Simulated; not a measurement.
# Hf5As4, PBE: a self-consistent calculation at fixed positions

Program: an electronic-structure code (development build), plane waves with its own PAW datasets. The cell is a known structure type with other elements put in, then strained and with its atoms displaced. It was generated, and needn't be a real material.

## Input

Lengths are in Å, energies in eV and positions fractional. Keys for the starting density, mixing and convergence are left out.

```yaml
crystal:
  lattice:
    - [0.003702, 0.004839, 3.636841]
    - [5.182559, -5.174569, 1.816796]
    - [5.196688, 5.192399, -1.806221]
  atoms:
    - { symbol: Hf, position: [0.117202, 0.987991, 0.011188] }
    - { symbol: As, position: [0.200622, 0.766203, 0.319531] }
    - { symbol: As, position: [0.065036, 0.664989, 0.740346] }
    - { symbol: As, position: [0.761872, 0.220672, 0.637337] }
    - { symbol: As, position: [0.88707, 0.381353, 0.219592] }
    - { symbol: Hf, position: [0.377012, 0.895639, 0.675278] }
    - { symbol: Hf, position: [0.300935, 0.334022, 0.926312] }
    - { symbol: Hf, position: [0.726061, 0.056652, 0.326124] }
    - { symbol: Hf, position: [0.679324, 0.673178, 0.091141] }
kpoints:
  mp_grid: { grid: [5, 3, 3], shift: [0.5, 0.5, 0.0] }
magnetization:
  spin_polarized: false
scf:
  occupations: { method: gaussian, width: 0.0334 }
  lower_state_search: "off"
hamiltonian:
  pseudopotentials: { kind: paw }
  xc: pbe
basis:
  ecutwfc: 420
```

## Result

- Free energy: -98034.1129 eV per cell, -10892.6792 eV per atom (its zero depends on the PAW datasets)
- Energy extrapolated to zero smearing: -98034.1107 eV per cell
- Valence electrons: 190
- k-points at the start of the run: 23
- Spin: not polarised

Electrons near each atom are the smooth valence density's integral over a sphere (radii in Å: Hf 1.40, As 1.40). The spheres may overlap, only waves up to 11 Å⁻¹ are summed, and the values aren't ionic charges.

| Atom | Electrons |
|---|---|
| Hf 1 | 24.14 |
| As 2 | 14.50 |
| As 3 | 14.30 |
| As 4 | 14.10 |
| As 5 | 14.28 |
| Hf 6 | 24.12 |
| Hf 7 | 23.88 |
| Hf 8 | 24.12 |
| Hf 9 | 24.35 |

Long-wave Fourier components of the smooth valence density, as its integral over the cell times exp(-iG·r), in electrons:

| h k l | d, Å | Re | Im |
|---|---|---|---|
| 0 0 1 | 7.349 | 30.6 | -5.72 |
| 0 1 0 | 7.324 | 28.9 | 11.3 |
| 0 1 1 | 5.190 | -15.5 | -1.36 |
| 0 1 -1 | 5.186 | -19.5 | -0.62 |
| 0 0 2 | 3.675 | -14.4 | -13.0 |
| 0 2 0 | 3.662 | -7.72 | 9.52 |
| 1 0 0 | 3.435 | 6.07 | -4.77 |
| 1 1 0 | 3.434 | 11.3 | -9.35 |
| 1 0 -1 | 3.430 | -30.2 | -8.67 |
| 1 1 -1 | 3.429 | -15.7 | -8.31 |
| 0 1 2 | 3.285 | 24.1 | -9.45 |
| 0 1 -2 | 3.283 | -19.6 | -14.8 |
| 0 2 1 | 3.279 | -12.8 | -5.89 |
| 0 2 -1 | 3.277 | 21.0 | 17.9 |

This state isn't known to be the ground state.
